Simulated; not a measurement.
# As4Sr4Ge3Cl, a composed functional: a self-consistent calculation at fixed positions

Program: an electronic-structure code (development build), plane waves with its own PAW datasets. The cell is a crystal's, with a point defect. It was generated, and needn't be a real material.

## Input

Lengths are in Å, energies in eV and positions fractional. Keys for the starting density, mixing and convergence are left out.

```yaml
crystal:
  lattice:
    - [7.854819, 0.012539, -0.020795]
    - [0.007406, 4.678936, 0.023741]
    - [-0.021868, 0.042271, 8.218525]
  atoms:
    - { symbol: As, position: [0.274244, 0.266762, 0.399947] }
    - { symbol: As, position: [0.22712, 0.756205, 0.911023] }
    - { symbol: As, position: [0.769008, 0.256385, 0.095868] }
    - { symbol: As, position: [0.722003, 0.734353, 0.585688] }
    - { symbol: Sr, position: [0.004844, 0.238332, 0.717604] }
    - { symbol: Sr, position: [0.494808, 0.759832, 0.200653] }
    - { symbol: Sr, position: [0.516435, 0.244932, 0.794603] }
    - { symbol: Sr, position: [0.993259, 0.747104, 0.301317] }
    - { symbol: Ge, position: [0.15808, 0.241456, 0.070552] }
    - { symbol: Ge, position: [0.343453, 0.747663, 0.573618] }
    - { symbol: Ge, position: [0.651818, 0.244232, 0.427862] }
    - { symbol: Cl, position: [0.8475, 0.731639, 0.932697] }
kpoints:
  mp_grid: { grid: [3, 4, 3], shift: [0.5, 0.0, 0.5] }
magnetization:
  spin_polarized: false
scf:
  occupations: { method: fermi_dirac, width: 0.102 }
  lower_state_search: "off"
hamiltonian:
  pseudopotentials: { kind: paw }
  xc: { exchange: { b88: 0.71, pbe: 0.29 }, correlation: lyp }
total_charge: 1
basis:
  ecutwfc: 420
```

## Result

- Free energy: -47671.7055 eV per cell, -3972.6421 eV per atom (its zero depends on the PAW datasets)
- Energy extrapolated to zero smearing: -47671.5824 eV per cell
- Valence electrons: 148
- k-points at the start of the run: 19
- Spin: not polarised

Electrons near each atom are the smooth valence density's integral over a sphere (radii in Å: As 1.40, Sr 1.40, Ge 1.40, Cl 1.28). The spheres may overlap, only waves up to 11 Å⁻¹ are summed, and the values aren't ionic charges.

| Atom | Electrons |
|---|---|
| As 1 | 13.95 |
| As 2 | 13.98 |
| As 3 | 13.92 |
| As 4 | 13.99 |
| Sr 5 | 8.01 |
| Sr 6 | 8.04 |
| Sr 7 | 8.02 |
| Sr 8 | 8.02 |
| Ge 9 | 12.73 |
| Ge 10 | 12.70 |
| Ge 11 | 12.73 |
| Cl 12 | 6.23 |

Long-wave Fourier components of the smooth valence density, as its integral over the cell times exp(-iG·r), in electrons:

| h k l | d, Å | Re | Im |
|---|---|---|---|
| 0 0 1 | 8.218 | -5.22 | -4.19 |
| 1 0 0 | 7.855 | -4.90 | -5.24 |
| 1 0 -1 | 5.693 | 17.6 | -4.56 |
| 1 0 1 | 5.663 | 22.1 | -6.82 |
| 0 1 0 | 4.679 | -1.29 | -6.29 |
| 0 0 2 | 4.109 | 21.7 | -3.75 |
| 0 1 1 | 4.084 | -17.1 | -6.19 |
| 0 1 -1 | 4.048 | 21.1 | -6.77 |
| 1 1 0 | 4.025 | 5.68 | -4.42 |
| 1 -1 0 | 4.014 | -5.62 | 1.71 |
| 2 0 0 | 3.927 | -34.9 | -7.63 |
| 1 0 -2 | 3.649 | -19.5 | -1.76 |
| 1 0 2 | 3.633 | 14.2 | -3.66 |
| 1 1 1 | 3.624 | 13.7 | -1.42 |

This state isn't known to be the ground state.
